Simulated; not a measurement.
# SrGeHGa, r2SCAN: a self-consistent calculation at fixed positions

Program: an electronic-structure code (development build), plane waves with its own PAW datasets. The cell is a known structure type with other elements put in, at an estimated volume. It was generated, and needn't be a real material.

## Input

Lengths are in Å, energies in eV and positions fractional. Keys for the starting density, mixing and convergence are left out.

```yaml
crystal:
  lattice:
    - [4.38832, 0.0, 0.0]
    - [-2.19416, 3.800401, 0.0]
    - [0.0, 0.0, 5.081676]
  atoms:
    - { symbol: Sr, position: [0.0, 0.0, 0.0] }
    - { symbol: Ge, position: [0.3333, 0.6667, 0.4521] }
    - { symbol: H, position: [0.6667, 0.3333, 0.9366] }
    - { symbol: Ga, position: [0.6667, 0.3333, 0.6006] }
kpoints:
  mp_grid: { grid: [5, 5, 4], shift: [0.0, 0.0, 0.0] }
magnetization:
  spin_polarized: false
scf:
  occupations: { method: fermi_dirac }
  lower_state_search: "off"
hamiltonian:
  pseudopotentials: { kind: paw }
  xc: r2scan
basis:
  ecutwfc: 500
```

## Result

- Free energy: -11666.3393 eV per cell, -2916.5848 eV per atom (its zero depends on the PAW datasets)
- Energy extrapolated to zero smearing: -11666.3378 eV per cell
- Valence electrons: 38
- k-points at the start of the run: 33
- Spin: not polarised

Electrons near each atom are the smooth valence density's integral over a sphere (radii in Å: Sr 1.40, Ge 1.40, H 0.66, Ga 1.40). The spheres may overlap, only waves up to 11 Å⁻¹ are summed, and the values aren't ionic charges.

| Atom | Electrons |
|---|---|
| Sr 1 | 8.00 |
| Ge 2 | 12.89 |
| H 3 | 0.68 |
| Ga 4 | 12.10 |

Long-wave Fourier components of the smooth valence density, as its integral over the cell times exp(-iG·r), in electrons:

| h k l | d, Å | Re | Im |
|---|---|---|---|
| 0 0 1 | 5.082 | -12.6 | 3.38 |
| 1 0 0 | 3.800 | -5.20 | -0.01 |
| 0 1 0 | 3.800 | -5.20 | 0.01 |
| 1 -1 0 | 3.800 | -5.22 | 0.01 |
| 1 0 1 | 3.043 | 5.21 | 0.89 |
| 1 0 -1 | 3.043 | 20.2 | 3.63 |
| 0 1 1 | 3.043 | 20.2 | -3.63 |
| 0 1 -1 | 3.043 | 5.21 | -0.89 |
| 1 -1 1 | 3.043 | 20.2 | -3.63 |
| 1 -1 -1 | 3.043 | 5.22 | -0.89 |
| 0 0 2 | 2.541 | 13.7 | -2.51 |
| 1 1 0 | 2.194 | 18.6 | 0.00 |
| 2 -1 0 | 2.194 | 18.6 | 0.00 |
| 1 -2 0 | 2.194 | 18.6 | 0.00 |

This state isn't known to be the ground state.
